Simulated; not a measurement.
# Pt2Ga3F6Li2Zr, r2SCAN: a self-consistent calculation at fixed positions

Program: an electronic-structure code (development build), plane waves with its own PAW datasets. The cell is a stack of two films. It was generated, and needn't be a real material.

## Input

Lengths are in Å, energies in eV and positions fractional. Keys for the starting density, mixing and convergence are left out.

```yaml
crystal:
  lattice:
    - [4.9984, 0.006925, 0.016211]
    - [-0.006058, -4.417408, -0.039122]
    - [0.027881, 0.076905, 8.622264]
  atoms:
    - { symbol: Pt, position: [0.762501, 0.047052, 0.066264] }
    - { symbol: Pt, position: [0.448308, 0.555822, 0.203638] }
    - { symbol: Ga, position: [0.61016, 0.044814, 0.334719] }
    - { symbol: Ga, position: [0.23301, 0.046532, 0.069557] }
    - { symbol: Ga, position: [0.977933, 0.54064, 0.198279] }
    - { symbol: F, position: [0.667173, 0.141598, 0.687089] }
    - { symbol: F, position: [0.173334, 0.149444, 0.856847] }
    - { symbol: F, position: [0.176092, 0.154678, 0.519476] }
    - { symbol: F, position: [0.508999, 0.661952, 0.519583] }
    - { symbol: F, position: [0.007919, 0.661305, 0.689327] }
    - { symbol: F, position: [0.504746, 0.669841, 0.856212] }
    - { symbol: Li, position: [0.842396, 0.403226, 0.520572] }
    - { symbol: Li, position: [0.840322, 0.402757, 0.855073] }
    - { symbol: Zr, position: [0.33764, 0.904332, 0.688546] }
kpoints:
  mp_grid: { grid: [4, 4, 2], shift: [0.5, 0.5, 0.5] }
magnetization:
  spin_polarized: false
scf:
  occupations: { method: fermi_dirac }
  lower_state_search: "off"
hamiltonian:
  pseudopotentials: { kind: paw }
  xc: r2scan
basis:
  ecutwfc: 500
```

## Result

- Free energy: -45920.9314 eV per cell, -3280.0665 eV per atom (its zero depends on the PAW datasets)
- Energy extrapolated to zero smearing: -45920.9057 eV per cell
- Valence electrons: 135
- k-points at the start of the run: 16
- Spin: not polarised

Electrons near each atom are the smooth valence density's integral over a sphere (radii in Å: Pt 1.40, Ga 1.40, F 0.96, Li 1.40, Zr 1.40). The spheres may overlap, only waves up to 11 Å⁻¹ are summed, and the values aren't ionic charges.

| Atom | Electrons |
|---|---|
| Pt 1 | 17.23 |
| Pt 2 | 17.14 |
| Ga 3 | 12.08 |
| Ga 4 | 12.43 |
| Ga 5 | 12.20 |
| F 6 | 6.81 |
| F 7 | 6.84 |
| F 8 | 6.77 |
| F 9 | 6.78 |
| F 10 | 6.80 |
| F 11 | 6.78 |
| Li 12 | 3.18 |
| Li 13 | 3.25 |
| Zr 14 | 10.73 |

Long-wave Fourier components of the smooth valence density, as its integral over the cell times exp(-iG·r), in electrons:

| h k l | d, Å | Re | Im |
|---|---|---|---|
| 0 0 1 | 8.621 | 13.8 | -13.2 |
| 1 0 0 | 4.998 | -15.1 | -1.35 |
| 0 1 0 | 4.417 | 14.9 | 0.40 |
| 1 0 1 | 4.336 | 15.8 | 6.73 |
| 1 0 -1 | 4.312 | -1.65 | -5.08 |
| 0 0 2 | 4.311 | -12.8 | -27.1 |
| 0 1 -1 | 3.960 | 9.11 | -12.6 |
| 0 1 1 | 3.903 | 4.90 | 5.00 |
| 1 -1 0 | 3.314 | -7.95 | 10.7 |
| 1 1 0 | 3.305 | -0.32 | -9.71 |
| 1 0 2 | 3.275 | 2.16 | -9.33 |
| 1 0 -2 | 3.254 | 8.45 | 7.79 |
| 0 1 -2 | 3.113 | 15.3 | -11.1 |
| 1 -1 1 | 3.112 | 17.9 | 1.96 |

This state isn't known to be the ground state.
